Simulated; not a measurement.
# TmS2Rb, PBE with spin-orbit coupling: a self-consistent calculation at fixed positions

Program: an electronic-structure code (development build), plane waves with its own PAW datasets. The cell is strained, with displaced atoms. It was generated, and needn't be a real material.

## Input

Lengths are in Å, energies in eV and positions fractional. Keys for the starting density, mixing and convergence are left out.

```yaml
crystal:
  lattice:
    - [2.058521, 3.543513, 0.020004]
    - [-1.997355, 3.508198, -0.036368]
    - [-1.910994, 1.139733, 7.657802]
  atoms:
    - { symbol: Tm, position: [0.456535, 0.015584, 0.501515], spin: 2, spin_axis: [0.50231, 0.86467, 0.00488] }
    - { symbol: S, position: [0.236193, 0.534506, 0.694468] }
    - { symbol: S, position: [0.77849, 0.459745, 0.291648] }
    - { symbol: Rb, position: [0.999138, 0.009486, 0.016247] }
kpoints:
  mp_grid: { grid: [5, 5, 3], shift: [0.0, 0.0, 0.5] }
magnetization:
  noncollinear: true
  spin_orbit: true
scf:
  occupations: { method: cold, width: 0.1618 }
hamiltonian:
  pseudopotentials: { kind: paw_fr }
  xc: pbe
basis:
  ecutwfc: 420
```

## Result

- Free energy: -18005.2992 eV per cell, -4501.3248 eV per atom (its zero depends on the PAW datasets)
- Energy extrapolated to zero smearing: -18005.3176 eV per cell
- Valence electrons: 44
- k-points at the start of the run: 75
- Spin: spinor wavefunctions
- Total spin moment of the cell: about (0.6, 0.3, 1.0) μB

Electrons near each atom are the smooth valence density's integral over a sphere (radii in Å: Tm 1.40, S 1.32, Rb 1.40). The spheres may overlap, only waves up to 11 Å⁻¹ are summed, and the values aren't ionic charges. The spin moments are the program's own, under a smooth weight round each atom that overlaps its neighbours', so an atom can show some of a neighbour's spin and they needn't add up to the total.

| Atom | Electrons | Spin moment (x, y, z), μB |
|---|---|---|
| Tm 1 | 20.67 | 0.49, 0.28, 0.90 |
| S 2 | 5.34 | 0.03, 0.01, 0.03 |
| S 3 | 5.34 | 0.02, 0.01, 0.04 |
| Rb 4 | 7.49 | 0.00, 0.00, 0.00 |

Long-wave Fourier components of the smooth valence density, as its integral over the cell times exp(-iG·r), in electrons:

| h k l | d, Å | Re | Im |
|---|---|---|---|
| 0 0 1 | 7.686 | -16.8 | -0.73 |
| 0 0 2 | 3.843 | 16.7 | -1.97 |
| 1 0 0 | 3.512 | -10.4 | -4.60 |
| 1 1 0 | 3.487 | -11.0 | -3.25 |
| 0 1 1 | 3.436 | -11.4 | 1.05 |
| 1 1 1 | 3.367 | 14.8 | 1.91 |
| 1 0 -1 | 3.365 | 14.4 | 5.75 |
| 0 1 0 | 3.364 | 15.1 | -2.03 |
| 1 0 1 | 3.047 | 24.5 | 3.69 |
| 1 1 -1 | 3.014 | 24.6 | 2.70 |
| 0 1 2 | 2.950 | 24.1 | -2.33 |
| 0 1 -1 | 2.818 | -8.75 | 1.43 |
| 1 1 2 | 2.794 | -8.88 | -3.17 |
| 1 0 -2 | 2.780 | -8.53 | -3.86 |

This state isn't known to be the ground state. An open f shell has many self-consistent states, and a run often ends in a higher one.
